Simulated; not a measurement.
# NaCd4As3, PBE: a self-consistent calculation at fixed positions

Program: an electronic-structure code (development build), plane waves with its own PAW datasets. The cell is strained, with displaced atoms. It was generated, and needn't be a real material.

## Input

Lengths are in Å, energies in eV and positions fractional. Keys for the starting density, mixing and convergence are left out.

```yaml
crystal:
  lattice:
    - [2.173554, 3.700175, -0.034023]
    - [-2.235353, 3.735854, -0.008636]
    - [-0.043386, -2.54075, 11.03749]
  atoms:
    - { symbol: Na, position: [0.522319, 0.48709, 0.503205] }
    - { symbol: Cd, position: [0.093463, 0.101777, 0.288756] }
    - { symbol: Cd, position: [0.900151, 0.897303, 0.707327] }
    - { symbol: Cd, position: [0.289454, 0.298915, 0.901068] }
    - { symbol: Cd, position: [0.695006, 0.700407, 0.106798] }
    - { symbol: As, position: [0.238529, 0.196974, 0.661705] }
    - { symbol: As, position: [0.784584, 0.798618, 0.341793] }
    - { symbol: As, position: [0.995151, 0.011084, 0.002869] }
kpoints:
  mp_grid: { grid: [5, 5, 2], shift: [0.0, 0.5, 0.0] }
magnetization:
  spin_polarized: false
scf:
  occupations: { method: fermi_dirac }
  lower_state_search: "off"
hamiltonian:
  pseudopotentials: { kind: paw }
  xc: pbe
basis:
  ecutwfc: 420
```

## Result

- Free energy: -49073.8466 eV per cell, -6134.2308 eV per atom (its zero depends on the PAW datasets)
- Energy extrapolated to zero smearing: -49073.8435 eV per cell
- Valence electrons: 134
- k-points at the start of the run: 26
- Spin: not polarised

Electrons near each atom are the smooth valence density's integral over a sphere (radii in Å: Na 1.40, Cd 1.40, As 1.40). The spheres may overlap, only waves up to 11 Å⁻¹ are summed, and the values aren't ionic charges.

| Atom | Electrons |
|---|---|
| Na 1 | 8.28 |
| Cd 2 | 18.88 |
| Cd 3 | 18.88 |
| Cd 4 | 18.77 |
| Cd 5 | 18.78 |
| As 6 | 14.24 |
| As 7 | 14.23 |
| As 8 | 14.13 |

Long-wave Fourier components of the smooth valence density, as its integral over the cell times exp(-iG·r), in electrons:

| h k l | d, Å | Re | Im |
|---|---|---|---|
| 0 0 1 | 11.022 | 11.3 | -0.80 |
| 0 0 2 | 5.511 | -11.0 | -1.76 |
| 0 1 0 | 3.796 | 26.8 | -1.25 |
| 1 0 0 | 3.734 | 23.8 | 1.17 |
| 0 1 -1 | 3.718 | -17.0 | -1.19 |
| 1 1 -1 | 3.699 | 22.5 | -0.53 |
| 1 0 -1 | 3.683 | -16.3 | -0.74 |
| 0 0 3 | 3.674 | 36.9 | 0.66 |
| 1 1 0 | 3.618 | -17.0 | -0.72 |
| 0 1 1 | 3.473 | 18.7 | -1.07 |
| 1 0 1 | 3.406 | 22.2 | -2.84 |
| 1 1 -2 | 3.405 | 22.8 | 0.18 |
| 0 1 -2 | 3.301 | -37.3 | -1.50 |
| 1 0 -2 | 3.294 | -35.0 | -2.16 |

This state isn't known to be the ground state.
